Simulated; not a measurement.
# Eu2Si4, PBE: a self-consistent calculation at fixed positions

Program: an electronic-structure code (development build), plane waves with its own PAW datasets. The cell is a known structure type with other elements put in, then strained and with its atoms displaced. It was generated, and needn't be a real material.

## Input

Lengths are in Å, energies in eV and positions fractional. Keys for the starting density, mixing and convergence are left out.

```yaml
crystal:
  lattice:
    - [0.002507, 4.060477, -0.001647]
    - [4.062406, 0.002507, 0.002664]
    - [2.027826, 2.034356, -7.062327]
  atoms:
    - { symbol: Eu, position: [0.010471, 0.97295, 0.994925] }
    - { symbol: Eu, position: [0.709314, 0.282125, 0.475604] }
    - { symbol: Si, position: [0.457363, 0.388885, 0.189435] }
    - { symbol: Si, position: [0.180662, 0.603453, 0.657854] }
    - { symbol: Si, position: [0.374583, 0.82616, 0.334642] }
    - { symbol: Si, position: [0.661583, 0.558764, 0.812181] }
kpoints:
  mp_grid: { grid: [5, 5, 3], shift: [0.0, 0.0, 0.0] }
magnetization:
  spin_polarized: false
scf:
  occupations: { method: gaussian, width: 0.0296 }
  lower_state_search: "off"
hamiltonian:
  pseudopotentials: { kind: paw }
  xc: pbe
basis:
  ecutwfc: 420
```

## Result

- Free energy: -20064.6394 eV per cell, -3344.1066 eV per atom (its zero depends on the PAW datasets)
- Energy extrapolated to zero smearing: -20064.6299 eV per cell
- Valence electrons: 50
- k-points at the start of the run: 38
- Spin: not polarised

Electrons near each atom are the smooth valence density's integral over a sphere (radii in Å: Eu 1.40, Si 1.40). The spheres may overlap, only waves up to 11 Å⁻¹ are summed, and the values aren't ionic charges.

| Atom | Electrons |
|---|---|
| Eu 1 | 14.80 |
| Eu 2 | 14.99 |
| Si 3 | 3.67 |
| Si 4 | 3.75 |
| Si 5 | 3.79 |
| Si 6 | 3.57 |

Long-wave Fourier components of the smooth valence density, as its integral over the cell times exp(-iG·r), in electrons:

| h k l | d, Å | Re | Im |
|---|---|---|---|
| 0 0 1 | 7.063 | -0.83 | -1.92 |
| 0 1 0 | 3.905 | 5.32 | -7.29 |
| 1 0 1 | 3.903 | 14.0 | -6.47 |
| 0 1 1 | 3.903 | 10.0 | 10.2 |
| 1 0 0 | 3.902 | 5.35 | 8.73 |
| 0 0 2 | 3.531 | 17.6 | 4.02 |
| 0 1 -1 | 3.078 | 13.5 | 10.9 |
| 1 0 2 | 3.076 | 4.76 | 7.65 |
| 0 1 2 | 3.074 | 11.0 | -6.78 |
| 1 0 -1 | 3.074 | 11.4 | -11.1 |
| 1 1 1 | 2.874 | 0.12 | -1.26 |
| 1 -1 0 | 2.870 | 0.56 | -6.54 |
| 1 1 0 | 2.662 | 17.8 | 1.27 |
| 1 1 2 | 2.661 | 17.9 | 4.43 |

This state isn't known to be the ground state.
